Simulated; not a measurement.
# CuC, LC-ωPBE: a self-consistent calculation at fixed positions

Program: an electronic-structure code (development build), plane waves with its own PAW datasets. The cell is a known structure type with other elements put in, at an estimated volume. It was generated, and needn't be a real material.

## Input

Lengths are in Å, energies in eV and positions fractional. Keys for the starting density, mixing and convergence are left out.

```yaml
crystal:
  lattice:
    - [0.0, 2.220963, 2.220963]
    - [2.220963, 0.0, 2.220963]
    - [2.220963, 2.220963, 0.0]
  atoms:
    - { symbol: Cu, position: [0.0, 0.0, 0.0], spin: 1.0 }
    - { symbol: C, position: [0.5, 0.5, 0.5] }
kpoints:
  mp_grid: { grid: [7, 7, 7], shift: [0, 0, 0] }
magnetization:
  spin_polarized: true
scf:
  occupations: { method: gaussian, width: 0.0576 }
hamiltonian:
  pseudopotentials: { kind: paw }
  xc: lc_wpbe
basis:
  ecutwfc: 420
```

## Result

- Free energy: -6871.5813 eV per cell, -3435.7907 eV per atom (its zero depends on the PAW datasets)
- Energy extrapolated to zero smearing: -6871.5812 eV per cell
- Valence electrons: 23
- k-points at the start of the run: 20
- Spin: collinear
- Total spin moment of the cell: about 0.7 μB

Electrons near each atom are the smooth valence density's integral over a sphere (radii in Å: Cu 1.40, C 1.06). The spheres may overlap, only waves up to 11 Å⁻¹ are summed, and the values aren't ionic charges. The spin moments are the program's own, from other spheres that don't overlap.

| Atom | Electrons | Spin moment, μB |
|---|---|---|
| Cu 1 | 18.84 | 0.17 |
| C 2 | 3.42 | 0.39 |

Long-wave Fourier components of the smooth valence density, as its integral over the cell times exp(-iG·r), in electrons:

| h k l | d, Å | Re | Im |
|---|---|---|---|
| 0 0 1 | 2.564 | 11.6 | 0.00 |
| 0 1 0 | 2.564 | 11.6 | 0.00 |
| 1 0 0 | 2.564 | 11.6 | 0.00 |
| 1 1 1 | 2.564 | 11.6 | 0.00 |
| 0 1 1 | 2.221 | 13.6 | 0.00 |
| 1 0 1 | 2.221 | 13.6 | 0.00 |
| 1 1 0 | 2.221 | 13.6 | 0.00 |
| 0 1 -1 | 1.571 | 9.55 | 0.00 |
| 1 0 -1 | 1.571 | 9.55 | 0.00 |
| 1 1 2 | 1.571 | 9.55 | 0.00 |
| 1 2 1 | 1.571 | 9.55 | 0.00 |
| 1 -1 0 | 1.571 | 9.55 | 0.00 |
| 2 1 1 | 1.571 | 9.55 | 0.00 |
| 0 1 2 | 1.339 | 7.21 | 0.00 |

This state isn't known to be the ground state.
